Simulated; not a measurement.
# N4Be4Ca2, a composed functional: a self-consistent calculation at fixed positions

Program: an electronic-structure code (development build), plane waves with its own PAW datasets. The cell is strained, with displaced atoms. It was generated, and needn't be a real material.

## Input

Lengths are in Å, energies in eV and positions fractional. Keys for the starting density, mixing and convergence are left out.

```yaml
crystal:
  lattice:
    - [-2.91972, 2.935285, 3.542703]
    - [2.895108, -2.922475, 3.512451]
    - [2.839982, 2.842736, -3.532347]
  atoms:
    - { symbol: "N", position: [0.336941, 0.825533, 0.168738] }
    - { symbol: "N", position: [0.837809, 0.669222, 0.507977] }
    - { symbol: "N", position: [0.66128, 0.179109, 0.837414] }
    - { symbol: "N", position: [0.168525, 0.329639, 0.500963] }
    - { symbol: Be, position: [0.881024, 0.378676, 0.258637] }
    - { symbol: Be, position: [0.387256, 0.118819, 0.49964] }
    - { symbol: Be, position: [0.137065, 0.613853, 0.754153] }
    - { symbol: Be, position: [0.614927, 0.873487, 0.484815] }
    - { symbol: Ca, position: [0.24131, 0.240834, 0.994745] }
    - { symbol: Ca, position: [0.762604, 0.749146, 0.006807] }
kpoints:
  mp_grid: { grid: [4, 4, 5], shift: [0.5, 0.5, 0.0] }
magnetization:
  spin_polarized: false
scf:
  occupations: { method: fermi_dirac }
  lower_state_search: "off"
hamiltonian:
  pseudopotentials: { kind: paw }
  xc: { exchange: { pbe: 0.28, slater: 0.72 }, correlation: lda }
basis:
  ecutwfc: 420
```

## Result

- Free energy: -5468.7889 eV per cell, -546.8789 eV per atom (its zero depends on the PAW datasets)
- Energy extrapolated to zero smearing: -5468.7889 eV per cell
- Valence electrons: 48
- k-points at the start of the run: 40
- Spin: not polarised

Electrons near each atom are the smooth valence density's integral over a sphere (radii in Å: N 1.02, Be 1.31, Ca 1.40). The spheres may overlap, only waves up to 11 Å⁻¹ are summed, and the values aren't ionic charges.

| Atom | Electrons |
|---|---|
| N 1 | 5.04 |
| N 2 | 4.91 |
| N 3 | 4.97 |
| N 4 | 4.96 |
| Be 5 | 3.40 |
| Be 6 | 3.55 |
| Be 7 | 3.45 |
| Be 8 | 3.41 |
| Ca 9 | 8.46 |
| Ca 10 | 8.46 |

Long-wave Fourier components of the smooth valence density, as the integral over the cell of the density times exp(-iG·r), in electrons:

| h k l | d, Å | Re | Im |
|---|---|---|---|
| 1 0 0 | 4.477 | 0.69 | -0.19 |
| 1 0 -1 | 4.464 | 0.25 | 0.01 |
| 0 1 -1 | 4.462 | -0.75 | 0.23 |
| 0 1 0 | 4.434 | -0.01 | -0.06 |
| 1 -1 0 | 4.127 | 7.71 | -0.74 |
| 0 0 1 | 4.014 | 7.71 | 0.01 |
| 1 1 -1 | 3.527 | 6.43 | -0.17 |
| 1 -1 1 | 2.888 | 4.68 | -0.34 |
| 1 -1 -1 | 2.867 | 3.35 | -0.63 |
| 2 0 -1 | 2.691 | -14.3 | 0.05 |
| 0 2 -1 | 2.672 | -14.1 | -0.59 |
| 1 1 -2 | 2.653 | -14.1 | -0.38 |
| 1 1 0 | 2.647 | -13.7 | -0.16 |
| 2 -1 0 | 2.452 | 9.55 | -0.12 |

This state isn't known to be the ground state.
